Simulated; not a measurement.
# PtCH3I2, r2SCAN: a self-consistent calculation at fixed positions

Program: an electronic-structure code (development build), plane waves with its own PAW datasets. The system is an isolated atom, molecule or cluster in a periodic box.

## Input

Lengths are in Å, energies in eV and positions fractional. Keys for the starting density, mixing and convergence are left out.

```yaml
crystal:
  lattice:
    - [11.586587, 0.0, 0.0]
    - [0.0, 12.035528, 0.0]
    - [0.0, 0.0, 9.980087]
  atoms:
    - { symbol: Pt, position: [0.498928805, 0.499874273, 0.52596224] }
    - { symbol: C, position: [0.407408188, 0.639886586, 0.549773609] }
    - { symbol: H, position: [0.43472425, 0.692151214, 0.635737231] }
    - { symbol: H, position: [0.412784935, 0.700757704, 0.461642858] }
    - { symbol: H, position: [0.310836921, 0.625148095, 0.559586047] }
    - { symbol: I, position: [0.407078445, 0.299242296, 0.639127464] }
    - { symbol: I, position: [0.689163079, 0.4828984, 0.360872536] }
kpoints:
  mp_grid: { grid: [1, 1, 1], shift: [0.0, 0.0, 0.0] }
magnetization:
  spin_polarized: false
scf:
  occupations: { method: fermi_dirac }
  lower_state_search: "off"
hamiltonian:
  pseudopotentials: { kind: paw }
  xc: r2scan
total_charge: -1
basis:
  ecutwfc: 500
```

## Result

- Free energy: -27894.1159 eV per cell, -3984.8737 eV per atom (its zero depends on the PAW datasets)
- Energy extrapolated to zero smearing: -27894.1023 eV per cell
- Valence electrons: 60
- k-points at the start of the run: 1
- Spin: not polarised

Electrons near each atom are the smooth valence density's integral over a sphere (radii in Å: Pt 1.40, C 1.06, H 0.66, I 1.40). The spheres may overlap, only waves up to 11 Å⁻¹ are summed, and the values aren't ionic charges.

| Atom | Electrons |
|---|---|
| Pt 1 | 16.86 |
| C 2 | 4.32 |
| H 3 | 0.86 |
| H 4 | 0.82 |
| H 5 | 0.83 |
| I 6 | 15.05 |
| I 7 | 15.06 |

Long-wave Fourier components of the smooth valence density, as its integral over the cell times exp(-iG·r), in electrons:

| h k l | d, Å | Re | Im |
|---|---|---|---|
| 0 1 0 | 12.036 | -42.9 | -12.2 |
| 1 0 0 | 11.587 | -42.8 | 2.18 |
| 0 0 1 | 9.980 | -44.0 | 4.84 |
| 1 1 0 | 8.347 | 25.7 | -0.61 |
| 1 -1 0 | 8.347 | 33.4 | -18.8 |
| 0 1 1 | 7.682 | 41.5 | 10.3 |
| 0 1 -1 | 7.682 | 24.1 | 1.44 |
| 1 0 1 | 7.562 | 51.9 | -9.95 |
| 1 0 -1 | 7.562 | 14.1 | 9.55 |
| 1 1 1 | 6.403 | -43.5 | -3.48 |
| 1 1 -1 | 6.403 | -1.92 | 5.11 |
| 1 -1 1 | 6.403 | -31.4 | 18.1 |
| 1 -1 -1 | 6.403 | -19.9 | 1.15 |
| 0 2 0 | 6.018 | 16.0 | 6.22 |

This state isn't known to be the ground state.
